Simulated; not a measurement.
# RuCs, PBE: a self-consistent calculation at fixed positions

Program: an electronic-structure code (development build), plane waves with its own PAW datasets. The cell is a known structure type with other elements put in, then strained and with its atoms displaced. It was generated, and needn't be a real material.

## Input

Lengths are in Å, energies in eV and positions fractional. Keys for the starting density, mixing and convergence are left out.

```yaml
crystal:
  lattice:
    - [4.500263, 0.006241, 0.022027]
    - [0.006241, 4.500369, -0.122602]
    - [0.022027, -0.122602, 4.626559]
  atoms:
    - { symbol: Ru, position: [0.503379, 0.443061, 0.472099] }
    - { symbol: Cs, position: [0.061218, 0.938157, 0.922849] }
kpoints:
  mp_grid: { grid: [4, 4, 4], shift: [0.5, 0.0, 0.0] }
magnetization:
  spin_polarized: false
scf:
  occupations: { method: fermi_dirac }
  lower_state_search: "off"
hamiltonian:
  pseudopotentials: { kind: paw }
  xc: pbe
basis:
  ecutwfc: 420
```

## Result

- Free energy: -11544.3203 eV per cell, -5772.1602 eV per atom (its zero depends on the PAW datasets)
- Energy extrapolated to zero smearing: -11544.1371 eV per cell
- Valence electrons: 25
- k-points at the start of the run: 32
- Spin: not polarised

Electrons near each atom are the smooth valence density's integral over a sphere (radii in Å: Ru 1.40, Cs 1.40). The spheres may overlap, only waves up to 11 Å⁻¹ are summed, and the values aren't ionic charges.

| Atom | Electrons |
|---|---|
| Ru 1 | 14.60 |
| Cs 2 | 6.67 |

Long-wave Fourier components of the smooth valence density, as its integral over the cell times exp(-iG·r), in electrons:

| h k l | d, Å | Re | Im |
|---|---|---|---|
| 0 0 1 | 4.621 | -7.81 | 0.28 |
| 1 0 0 | 4.500 | -7.78 | -1.71 |
| 0 1 0 | 4.495 | -6.95 | -2.42 |
| 0 1 -1 | 3.313 | 13.8 | 1.56 |
| 1 0 1 | 3.240 | 13.6 | 1.93 |
| 1 0 -1 | 3.208 | 12.2 | -4.57 |
| 1 1 0 | 3.186 | 12.9 | 3.38 |
| 1 -1 0 | 3.175 | 11.8 | -6.06 |
| 0 1 1 | 3.139 | 10.7 | 7.57 |
| 1 -1 1 | 2.674 | -6.26 | 1.09 |
| 1 1 -1 | 2.662 | -6.47 | -2.44 |
| 1 1 1 | 2.585 | -5.42 | -3.10 |
| 1 -1 -1 | 2.564 | -6.38 | 2.39 |
| 0 0 2 | 2.311 | 7.63 | 3.64 |

This state isn't known to be the ground state.
